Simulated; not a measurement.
# Sb4Co4S4, PBE +U: a self-consistent calculation at fixed positions

Program: an electronic-structure code (development build), plane waves with its own PAW datasets. The cell is a crystal's, with a point defect. It was generated, and needn't be a real material.

## Input

Lengths are in Å, energies in eV and positions fractional. Keys for the starting density, mixing and convergence are left out.

```yaml
crystal:
  lattice:
    - [6.04237, 0.086336, 0.051456]
    - [0.085046, 5.931192, 0.043922]
    - [2.323882, 0.073827, 5.660199]
  atoms:
    - { symbol: Sb, position: [0.687039, 0.024278, 0.330033] }
    - { symbol: Co, position: [0.309658, 0.486703, 0.20244] }
    - { symbol: Co, position: [0.27394, 0.016156, 0.703364] }
    - { symbol: Co, position: [0.721297, 0.523134, 0.840289] }
    - { symbol: Co, position: [0.128349, 0.157374, 0.141525] }
    - { symbol: Sb, position: [0.869304, 0.637733, 0.36042] }
    - { symbol: Sb, position: [0.85396, 0.868171, 0.85367] }
    - { symbol: Sb, position: [0.168362, 0.374728, 0.61323] }
    - { symbol: S, position: [0.666653, 0.152418, 0.648733] }
    - { symbol: S, position: [0.360565, 0.647149, 0.845886] }
    - { symbol: S, position: [0.353857, 0.824157, 0.379604] }
    - { symbol: S, position: [0.629135, 0.336529, 0.211795] }
  symmetry: { detect: false, time_reversal: true }
kpoints:
  mp_grid: { grid: [3, 3, 3], shift: [0.5, 0.0, 0.0] }
magnetization:
  spin_polarized: true
scf:
  occupations: { method: fermi_dirac }
  lower_state_search: "off"
hamiltonian:
  pseudopotentials: { kind: paw }
  xc: pbe
  hubbard:
    projectors: all-electron-ortho-atomic
    sites: [{ species: Co, l: d, u_eff: 5.13 }]
total_charge: 1
basis:
  ecutwfc: 420
```

## Result

- Free energy: -50045.4499 eV per cell, -4170.4542 eV per atom (its zero depends on the PAW datasets)
- Energy extrapolated to zero smearing: -50045.3712 eV per cell
- Valence electrons: 151
- k-points at the start of the run: 14
- Spin: collinear
- Total spin moment of the cell: about 5.8 μB

Electrons near each atom are the smooth valence density's integral over a sphere (radii in Å: Sb 1.40, Co 1.39, S 1.32). The spheres may overlap, only waves up to 11 Å⁻¹ are summed, and the values aren't ionic charges. The spin moments are the program's own, from other spheres that don't overlap.

| Atom | Electrons | Spin moment, μB |
|---|---|---|
| Sb 1 | 14.24 | 0.00 |
| Co 2 | 17.23 | 1.33 |
| Co 3 | 17.14 | 1.37 |
| Co 4 | 16.98 | 1.54 |
| Co 5 | 16.16 | 1.91 |
| Sb 6 | 13.13 | -0.04 |
| Sb 7 | 13.27 | -0.06 |
| Sb 8 | 13.21 | -0.10 |
| S 9 | 5.71 | -0.01 |
| S 10 | 5.34 | 0.00 |
| S 11 | 5.57 | -0.03 |
| S 12 | 5.92 | -0.02 |

Long-wave Fourier components of the smooth valence density, as its integral over the cell times exp(-iG·r), in electrons:

| h k l | d, Å | Re | Im |
|---|---|---|---|
| 0 1 0 | 5.929 | -3.45 | -5.36 |
| 0 0 1 | 5.640 | -0.25 | -1.44 |
| 1 0 0 | 5.569 | 5.92 | -5.84 |
| 1 0 1 | 5.063 | -1.90 | 4.15 |
| 0 1 1 | 4.116 | -13.7 | 6.98 |
| 1 1 0 | 4.102 | -17.3 | -3.07 |
| 0 1 -1 | 4.057 | 2.35 | -6.41 |
| 1 -1 0 | 4.018 | 24.1 | -1.38 |
| 1 1 1 | 3.912 | 38.4 | -11.3 |
| 1 -1 1 | 3.791 | 47.9 | -1.55 |
| 1 0 -1 | 3.364 | 6.70 | 2.69 |
| 1 0 2 | 3.034 | -47.6 | 2.45 |
| 2 0 1 | 3.000 | -2.41 | -12.1 |
| 0 2 0 | 2.965 | 33.7 | -9.86 |

This state isn't known to be the ground state.
